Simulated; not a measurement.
# La2Os4, PBEsol +U: a self-consistent calculation at fixed positions

Program: an electronic-structure code (development build), plane waves with its own PAW datasets. The cell matches entry 1537657 of the Crystallography Open Database, at 0.999 times its volume per atom.

## Input

Lengths are in Å, energies in eV and positions fractional. Keys for the starting density, mixing and convergence are left out.

```yaml
crystal:
  lattice:
    - [0.0, 3.869992, 3.869992]
    - [3.869992, 0.0, 3.869992]
    - [3.869992, 3.869992, 0.0]
  atoms:
    - { symbol: La, position: [0.0, 0.0, 0.0] }
    - { symbol: La, position: [0.25, 0.25, 0.25] }
    - { symbol: Os, position: [0.625, 0.625, 0.625] }
    - { symbol: Os, position: [0.125, 0.625, 0.625] }
    - { symbol: Os, position: [0.625, 0.625, 0.125] }
    - { symbol: Os, position: [0.625, 0.125, 0.625] }
kpoints:
  mp_grid: { grid: [4, 4, 4], shift: [0.0, 0.0, 0.0] }
magnetization:
  spin_polarized: false
scf:
  occupations: { method: fermi_dirac }
  lower_state_search: "off"
hamiltonian:
  pseudopotentials: { kind: paw }
  xc: pbesol
  hubbard:
    projectors: all-electron-ortho-atomic
    sites: [{ species: Os, l: d, u: 2.82, j: 0.93 }]
basis:
  ecutwfc: 420
```

## Result

- Free energy: -57318.6993 eV per cell, -9553.1166 eV per atom (its zero depends on the PAW datasets)
- Energy extrapolated to zero smearing: -57318.5824 eV per cell
- Valence electrons: 86
- k-points at the start of the run: 8
- Spin: not polarised

Electrons near each atom are the smooth valence density's integral over a sphere (radii in Å: La 1.40, Os 1.40). The spheres may overlap, only waves up to 11 Å⁻¹ are summed, and the values aren't ionic charges.

| Atom | Electrons |
|---|---|
| La 1 | 8.39 |
| La 2 | 8.39 |
| Os 3 | 14.90 |
| Os 4 | 14.90 |
| Os 5 | 14.90 |
| Os 6 | 14.90 |

Eigenvalues of the Hubbard occupation matrices (for one spin):

- Os 3 5d: 0.63 0.63 0.73 0.74 0.74
- Os 4 5d: 0.63 0.63 0.73 0.74 0.74
- Os 5 5d: 0.63 0.63 0.73 0.74 0.74
- Os 6 5d: 0.63 0.63 0.73 0.74 0.74

Long-wave Fourier components of the smooth valence density, as its integral over the cell times exp(-iG·r), in electrons:

| h k l | d, Å | Re | Im |
|---|---|---|---|
| 0 0 1 | 4.469 | -10.6 | 10.6 |
| 0 1 0 | 4.469 | -10.6 | 10.6 |
| 1 0 0 | 4.469 | -10.6 | 10.6 |
| 1 1 1 | 4.469 | -10.6 | -10.6 |
| 1 2 1 | 2.736 | 6.59 | 0.00 |
| 2 1 1 | 2.736 | 6.59 | 0.00 |
| 0 1 -1 | 2.736 | 6.59 | 0.00 |
| 1 0 -1 | 2.736 | 6.59 | 0.00 |
| 1 1 2 | 2.736 | 6.59 | 0.00 |
| 1 -1 0 | 2.736 | 6.59 | 0.00 |
| 1 2 2 | 2.334 | 11.7 | -11.7 |
| 2 1 2 | 2.334 | 11.7 | -11.7 |
| 0 1 2 | 2.334 | 11.7 | 11.7 |
| 0 2 1 | 2.334 | 11.7 | 11.7 |

This state isn't known to be the ground state.
